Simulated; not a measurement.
# P12Tb4, r2SCAN +U: a self-consistent calculation at fixed positions

Program: an electronic-structure code (development build), plane waves with its own PAW datasets. The cell is a known structure type with other elements put in, at an estimated volume. It was generated, and needn't be a real material.

## Input

Lengths are in Å, energies in eV and positions fractional. Keys for the starting density, mixing and convergence are left out.

```yaml
crystal:
  lattice:
    - [7.296605, 0.0, 0.0]
    - [0.0, 7.785062, 0.0]
    - [0.0, 0.0, 4.911457]
  atoms:
    - { symbol: P, position: [0.522, 0.25, 0.584] }
    - { symbol: P, position: [0.978, 0.75, 0.084] }
    - { symbol: P, position: [0.022, 0.25, 0.916] }
    - { symbol: P, position: [0.478, 0.75, 0.416] }
    - { symbol: Tb, position: [0.368, 0.25, 0.061] }
    - { symbol: Tb, position: [0.132, 0.75, 0.561] }
    - { symbol: Tb, position: [0.868, 0.25, 0.439] }
    - { symbol: Tb, position: [0.632, 0.75, 0.939] }
    - { symbol: P, position: [0.165, 0.066, 0.384] }
    - { symbol: P, position: [0.335, 0.934, 0.884] }
    - { symbol: P, position: [0.665, 0.434, 0.116] }
    - { symbol: P, position: [0.835, 0.566, 0.616] }
    - { symbol: P, position: [0.835, 0.934, 0.616] }
    - { symbol: P, position: [0.665, 0.066, 0.116] }
    - { symbol: P, position: [0.335, 0.566, 0.884] }
    - { symbol: P, position: [0.165, 0.434, 0.384] }
kpoints:
  mp_grid: { grid: [3, 3, 4], shift: [0.5, 0.5, 0.0] }
magnetization:
  spin_polarized: false
scf:
  occupations: { method: fermi_dirac }
hamiltonian:
  pseudopotentials: { kind: paw }
  xc: r2scan
  hubbard:
    projectors: all-electron-ortho-atomic
    sites: [{ species: Tb, l: f, u_eff: 3.37 }]
basis:
  ecutwfc: 500
```

## Result

- Free energy: -48908.4822 eV per cell, -3056.7801 eV per atom (its zero depends on the PAW datasets)
- Energy extrapolated to zero smearing: -48908.3256 eV per cell
- Valence electrons: 136
- k-points at the start of the run: 12
- Spin: not polarised

Electrons near each atom are the smooth valence density's integral over a sphere (radii in Å: P 1.39, Tb 1.40). The spheres may overlap, only waves up to 11 Å⁻¹ are summed, and the values aren't ionic charges.

| Atom | Electrons |
|---|---|
| P 1 | 4.40 |
| P 2 | 4.40 |
| P 3 | 4.40 |
| P 4 | 4.40 |
| Tb 5 | 17.37 |
| Tb 6 | 17.37 |
| Tb 7 | 17.37 |
| Tb 8 | 17.37 |
| P 9 | 4.45 |
| P 10 | 4.45 |
| P 11 | 4.45 |
| P 12 | 4.45 |
| P 13 | 4.45 |
| P 14 | 4.45 |
| P 15 | 4.45 |
| P 16 | 4.45 |

Eigenvalues of the Hubbard occupation matrices (for one spin):

- Tb 5 4f: 0.03 0.03 0.04 0.99 0.99 1.00 1.00
- Tb 6 4f: 0.03 0.03 0.04 0.99 0.99 1.00 1.00
- Tb 7 4f: 0.03 0.03 0.04 0.99 0.99 1.00 1.00
- Tb 8 4f: 0.03 0.03 0.04 0.99 0.99 1.00 1.00

Long-wave Fourier components of the smooth valence density, as its integral over the cell times exp(-iG·r), in electrons:

| h k l | d, Å | Re | Im |
|---|---|---|---|
| 0 1 1 | 4.154 | -21.7 | 0.00 |
| 0 1 -1 | 4.154 | 21.7 | 0.00 |
| 1 0 1 | 4.074 | -34.3 | 0.00 |
| 1 0 -1 | 4.074 | -34.3 | 0.00 |
| 0 2 0 | 3.893 | -51.5 | 0.00 |
| 2 0 0 | 3.648 | -4.53 | 0.00 |
| 1 1 1 | 3.610 | -32.3 | 0.00 |
| 1 1 -1 | 3.610 | -32.3 | 0.00 |
| 1 -1 1 | 3.610 | 32.3 | 0.00 |
| 1 -1 -1 | 3.610 | 32.3 | 0.00 |
| 2 1 0 | 3.304 | 41.4 | 0.00 |
| 2 -1 0 | 3.304 | -41.4 | 0.00 |
| 2 0 1 | 2.929 | 10.1 | 0.00 |
| 2 0 -1 | 2.929 | -10.1 | 0.00 |

This state isn't known to be the ground state.
